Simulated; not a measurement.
# IrBaO3, PBE: a self-consistent calculation at fixed positions

Program: an electronic-structure code (development build), plane waves with its own PAW datasets. The cell matches entry 2002425 of the Crystallography Open Database, at 1.043 times its volume per atom.

## Input

Lengths are in Å, energies in eV and positions fractional. Keys for the starting density, mixing and convergence are left out.

```yaml
crystal:
  lattice:
    - [4.159081, 0.0, 0.0]
    - [0.0, 4.159081, 0.0]
    - [0.0, 0.0, 4.159081]
  atoms:
    - { symbol: Ir, position: [0.0, 0.0, 0.0] }
    - { symbol: Ba, position: [0.5, 0.5, 0.5] }
    - { symbol: O, position: [0.5, 0.0, 0.0] }
    - { symbol: O, position: [0.0, 0.5, 0.0] }
    - { symbol: O, position: [0.0, 0.0, 0.5] }
kpoints:
  mp_grid: { grid: [4, 4, 4], shift: [0.5, 0.5, 0.5] }
magnetization:
  spin_polarized: false
scf:
  occupations: { method: fermi_dirac }
  lower_state_search: "off"
hamiltonian:
  pseudopotentials: { kind: paw }
  xc: pbe
basis:
  ecutwfc: 420
```

## Result

- Free energy: -19587.0342 eV per cell, -3917.4068 eV per atom (its zero depends on the PAW datasets)
- Energy extrapolated to zero smearing: -19586.9766 eV per cell
- Valence electrons: 45
- k-points at the start of the run: 4
- Spin: not polarised

Electrons near each atom are the smooth valence density's integral over a sphere (radii in Å: Ir 1.40, Ba 1.40, O 0.95). The spheres may overlap, only waves up to 11 Å⁻¹ are summed, and the values aren't ionic charges.

| Atom | Electrons |
|---|---|
| Ir 1 | 15.96 |
| Ba 2 | 7.37 |
| O 3 | 5.63 |
| O 4 | 5.63 |
| O 5 | 5.63 |

Long-wave Fourier components of the smooth valence density, as the integral over the cell of the density times exp(-iG·r), in electrons:

| h k l | d, Å | Re | Im |
|---|---|---|---|
| 0 0 1 | 4.159 | 12.1 | 0.00 |
| 0 1 0 | 4.159 | 12.1 | 0.00 |
| 1 0 0 | 4.159 | 12.1 | 0.00 |
| 0 1 1 | 2.941 | 8.41 | 0.00 |
| 0 1 -1 | 2.941 | 8.41 | 0.00 |
| 1 0 1 | 2.941 | 8.41 | 0.00 |
| 1 0 -1 | 2.941 | 8.41 | 0.00 |
| 1 1 0 | 2.941 | 8.41 | 0.00 |
| 1 -1 0 | 2.941 | 8.41 | 0.00 |
| 1 1 1 | 2.401 | -5.59 | 0.00 |
| 1 1 -1 | 2.401 | -5.59 | 0.00 |
| 1 -1 1 | 2.401 | -5.59 | 0.00 |
| 1 -1 -1 | 2.401 | -5.59 | 0.00 |
| 0 0 2 | 2.079 | 16.6 | 0.00 |

This state isn't known to be the ground state.
